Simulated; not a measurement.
# Fe2B2La, r2SCAN: a self-consistent calculation at fixed positions

Program: an electronic-structure code (development build), plane waves with its own PAW datasets. The cell is a known structure type with other elements put in, then strained and with its atoms displaced. It was generated, and needn't be a real material.

## Input

Lengths are in Å, energies in eV and positions fractional. Keys for the starting density, mixing and convergence are left out.

```yaml
crystal:
  lattice:
    - [0.011424, 3.566792, -0.026577]
    - [3.643855, 0.011424, 0.028102]
    - [1.790096, 1.824615, -4.718568]
  atoms:
    - { symbol: Fe, position: [0.754916, 0.28409, 0.484127] }
    - { symbol: Fe, position: [0.234479, 0.739517, 0.460816] }
    - { symbol: B, position: [0.373383, 0.370899, 0.278184] }
    - { symbol: B, position: [0.632571, 0.636675, 0.734325] }
    - { symbol: La, position: [0.073083, 0.003318, 0.960038] }
kpoints:
  mp_grid: { grid: [5, 5, 4], shift: [0.5, 0.0, 0.5] }
magnetization:
  spin_polarized: false
scf:
  occupations: { method: fermi_dirac }
  lower_state_search: "off"
hamiltonian:
  pseudopotentials: { kind: paw }
  xc: r2scan
basis:
  ecutwfc: 500
```

## Result

- Free energy: -15548.7696 eV per cell, -3109.7539 eV per atom (its zero depends on the PAW datasets)
- Energy extrapolated to zero smearing: -15548.6920 eV per cell
- Valence electrons: 49
- k-points at the start of the run: 50
- Spin: not polarised

Electrons near each atom are the smooth valence density's integral over a sphere (radii in Å: Fe 1.40, B 1.15, La 1.40). The spheres may overlap, only waves up to 11 Å⁻¹ are summed, and the values aren't ionic charges.

| Atom | Electrons |
|---|---|
| Fe 1 | 16.49 |
| Fe 2 | 16.51 |
| B 3 | 3.14 |
| B 4 | 2.89 |
| La 5 | 8.47 |

Long-wave Fourier components of the smooth valence density, as its integral over the cell times exp(-iG·r), in electrons:

| h k l | d, Å | Re | Im |
|---|---|---|---|
| 0 0 1 | 4.718 | -21.0 | -2.97 |
| 0 1 0 | 3.417 | -0.77 | 0.21 |
| 0 1 1 | 3.381 | 7.81 | 1.78 |
| 1 0 1 | 3.353 | -0.63 | -1.59 |
| 1 0 0 | 3.320 | 3.56 | -2.05 |
| 1 1 1 | 2.557 | -14.8 | -3.50 |
| 1 -1 0 | 2.540 | -15.7 | -3.40 |
| 0 1 -1 | 2.400 | 5.20 | -0.96 |
| 1 0 2 | 2.377 | 7.77 | 1.46 |
| 0 1 2 | 2.363 | -1.75 | -0.56 |
| 0 0 2 | 2.359 | 18.4 | 7.82 |
| 1 0 -1 | 2.342 | 3.31 | -1.51 |
| 1 -1 1 | 2.257 | 19.9 | 4.80 |
| 1 1 0 | 2.248 | 20.0 | -1.65 |

This state isn't known to be the ground state.
